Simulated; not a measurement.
# SZn, PBEsol: a self-consistent calculation at fixed positions

Program: an electronic-structure code (development build), plane waves with its own PAW datasets. The cell is a known structure type with other elements put in, then strained and with its atoms displaced. It was generated, and needn't be a real material.

## Input

Lengths are in Å, energies in eV and positions fractional. Keys for the starting density, mixing and convergence are left out.

```yaml
crystal:
  lattice:
    - [0.037086, 2.814452, 2.885405]
    - [2.847546, 0.076056, 2.846435]
    - [2.86132, 2.789256, 0.062282]
  atoms:
    - { symbol: S, position: [0.225516, 0.251025, 0.262811] }
    - { symbol: Zn, position: [0.999103, 0.944149, 0.008721] }
kpoints:
  mp_grid: { grid: [6, 6, 6], shift: [0.5, 0.5, 0.5] }
magnetization:
  spin_polarized: false
scf:
  occupations: { method: fermi_dirac }
  lower_state_search: "off"
hamiltonian:
  pseudopotentials: { kind: paw }
  xc: pbesol
basis:
  ecutwfc: 420
```

## Result

- Free energy: -4167.1439 eV per cell, -2083.5719 eV per atom (its zero depends on the PAW datasets)
- Energy extrapolated to zero smearing: -4167.1439 eV per cell
- Valence electrons: 18
- k-points at the start of the run: 108
- Spin: not polarised

Electrons near each atom are the smooth valence density's integral over a sphere (radii in Å: S 1.32, Zn 1.40). The spheres may overlap, only waves up to 11 Å⁻¹ are summed, and the values aren't ionic charges.

| Atom | Electrons |
|---|---|
| S 1 | 5.35 |
| Zn 2 | 11.23 |

Long-wave Fourier components of the smooth valence density, as its integral over the cell times exp(-iG·r), in electrons:

| h k l | d, Å | Re | Im |
|---|---|---|---|
| 1 1 1 | 3.314 | 8.21 | 5.68 |
| 1 0 0 | 3.256 | 9.20 | -2.91 |
| 0 0 1 | 3.217 | 8.43 | -3.41 |
| 0 1 0 | 3.195 | 8.09 | 0.05 |
| 0 1 1 | 2.836 | 5.44 | 2.61 |
| 1 1 0 | 2.833 | 5.29 | 2.51 |
| 1 0 1 | 2.762 | 5.80 | -0.56 |
| 2 1 1 | 2.014 | 6.94 | 2.14 |
| 1 2 1 | 2.012 | 5.90 | 3.99 |
| 1 1 2 | 1.996 | 6.99 | 1.57 |
| 1 0 -1 | 1.996 | 7.14 | 0.56 |
| 1 -1 0 | 1.961 | 6.61 | -2.04 |
| 0 1 -1 | 1.943 | 6.39 | 2.53 |
| 2 2 1 | 1.729 | 4.48 | 3.19 |

This state isn't known to be the ground state.
